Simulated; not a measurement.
# PbNiF5, PBE: a self-consistent calculation at fixed positions

Program: an electronic-structure code (development build), plane waves with its own PAW datasets. The cell is a crystal's, with a point defect. It was generated, and needn't be a real material.

## Input

Lengths are in Å, energies in eV and positions fractional. Keys for the starting density, mixing and convergence are left out.

```yaml
crystal:
  lattice:
    - [2.645584, 4.347296, -0.0621]
    - [-2.796167, 4.434235, 0.02481]
    - [-0.027652, -2.946458, 4.67637]
  atoms:
    - { symbol: Pb, position: [0.513705, 0.455569, 0.544776] }
    - { symbol: Ni, position: [0.957727, 0.990613, 0.963922] }
    - { symbol: F, position: [0.208964, 0.601531, 0.754176] }
    - { symbol: F, position: [0.939015, 0.29154, 0.854547] }
    - { symbol: F, position: [0.609111, 0.877281, 0.737493] }
    - { symbol: F, position: [0.095426, 0.782841, 0.200134] }
    - { symbol: F, position: [0.328744, 0.101551, 0.237168] }
kpoints:
  mp_grid: { grid: [4, 4, 4], shift: [0.0, 0.5, 0.5] }
magnetization:
  spin_polarized: false
scf:
  occupations: { method: fermi_dirac }
  lower_state_search: "off"
hamiltonian:
  pseudopotentials: { kind: paw }
  xc: pbe
basis:
  ecutwfc: 420
```

## Result

- Free energy: -21785.1897 eV per cell, -3112.1700 eV per atom (its zero depends on the PAW datasets)
- Energy extrapolated to zero smearing: -21785.1235 eV per cell
- Valence electrons: 67
- k-points at the start of the run: 32
- Spin: not polarised

Electrons near each atom are the smooth valence density's integral over a sphere (radii in Å: Pb 1.40, Ni 1.38, F 0.96). The spheres may overlap, only waves up to 11 Å⁻¹ are summed, and the values aren't ionic charges.

| Atom | Electrons |
|---|---|
| Pb 1 | 12.11 |
| Ni 2 | 18.45 |
| F 3 | 6.71 |
| F 4 | 6.71 |
| F 5 | 6.73 |
| F 6 | 6.69 |
| F 7 | 6.70 |

Long-wave Fourier components of the smooth valence density, as its integral over the cell times exp(-iG·r), in electrons:

| h k l | d, Å | Re | Im |
|---|---|---|---|
| 0 0 1 | 4.662 | 11.3 | 11.6 |
| 0 1 0 | 4.481 | 9.94 | 2.67 |
| 1 0 0 | 4.290 | 9.69 | -4.02 |
| 1 1 -1 | 4.199 | 7.22 | -3.40 |
| 1 0 -1 | 3.874 | 37.2 | 2.30 |
| 0 1 -1 | 3.855 | 22.7 | 7.96 |
| 1 1 0 | 3.702 | 18.3 | 7.07 |
| 0 1 1 | 2.836 | 18.0 | -5.12 |
| 1 1 -2 | 2.747 | 15.9 | -0.96 |
| 1 0 1 | 2.731 | 14.9 | 2.71 |
| 1 -1 0 | 2.719 | 9.87 | 2.82 |
| 1 2 -1 | 2.613 | 2.05 | 12.5 |
| 2 1 -1 | 2.541 | 7.64 | -1.08 |
| 1 0 -2 | 2.419 | 10.1 | -0.28 |

This state isn't known to be the ground state.
